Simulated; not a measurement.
# Si3RbSe2, a composed functional: a self-consistent calculation at fixed positions

Program: an electronic-structure code (development build), plane waves with its own PAW datasets. The cell is a known structure type with other elements put in, then strained and with its atoms displaced. It was generated, and needn't be a real material.

## Input

Lengths are in Å, energies in eV and positions fractional. Keys for the starting density, mixing and convergence are left out.

```yaml
crystal:
  lattice:
    - [5.761943, 0.039457, -0.04146]
    - [-2.846801, 5.054394, -0.025902]
    - [-0.035436, -0.046022, 5.100794]
  atoms:
    - { symbol: Si, position: [0.506376, 0.995594, 0.002206] }
    - { symbol: Si, position: [0.996855, 0.499197, 0.992101] }
    - { symbol: Si, position: [0.500611, 0.498855, 0.999293] }
    - { symbol: Rb, position: [0.985727, 0.985648, 0.498305] }
    - { symbol: Se, position: [0.659849, 0.320971, 0.32819] }
    - { symbol: Se, position: [0.328153, 0.655098, 0.672244] }
kpoints:
  mp_grid: { grid: [4, 4, 4], shift: [0.0, 0.5, 0.0] }
magnetization:
  spin_polarized: false
scf:
  occupations: { method: fermi_dirac, width: 0.026 }
  lower_state_search: "off"
hamiltonian:
  pseudopotentials: { kind: paw }
  xc: { exchange: r2scan, correlation: pbe }
basis:
  ecutwfc: 500
```

## Result

- Free energy: -16145.9832 eV per cell, -2690.9972 eV per atom (its zero depends on the PAW datasets)
- Energy extrapolated to zero smearing: -16145.9751 eV per cell
- Valence electrons: 53
- k-points at the start of the run: 32
- Spin: not polarised

Electrons near each atom are the smooth valence density's integral over a sphere (radii in Å: Si 1.40, Rb 1.40, Se 1.40). The spheres may overlap, only waves up to 11 Å⁻¹ are summed, and the values aren't ionic charges.

| Atom | Electrons |
|---|---|
| Si 1 | 3.16 |
| Si 2 | 3.12 |
| Si 3 | 3.17 |
| Rb 4 | 7.47 |
| Se 5 | 15.27 |
| Se 6 | 15.29 |

Long-wave Fourier components of the smooth valence density, as its integral over the cell times exp(-iG·r), in electrons:

| h k l | d, Å | Re | Im |
|---|---|---|---|
| 0 0 1 | 5.100 | -12.0 | 0.04 |
| 0 1 0 | 5.073 | -9.63 | -0.39 |
| 1 0 0 | 5.039 | -9.83 | 0.25 |
| 1 -1 0 | 4.981 | -9.59 | 0.61 |
| 0 1 -1 | 3.630 | 17.4 | 1.60 |
| 1 0 -1 | 3.623 | -19.1 | -0.86 |
| 1 -1 -1 | 3.569 | 17.4 | -0.69 |
| 0 1 1 | 3.565 | -19.0 | -1.48 |
| 1 -1 1 | 3.558 | -19.1 | 0.46 |
| 1 0 1 | 3.547 | 17.4 | 0.59 |
| 1 1 0 | 2.934 | 24.3 | 3.14 |
| 1 -2 0 | 2.900 | 24.3 | -2.67 |
| 2 -1 0 | 2.881 | 24.3 | 0.24 |
| 1 1 -1 | 2.568 | -13.0 | -1.63 |

This state isn't known to be the ground state.
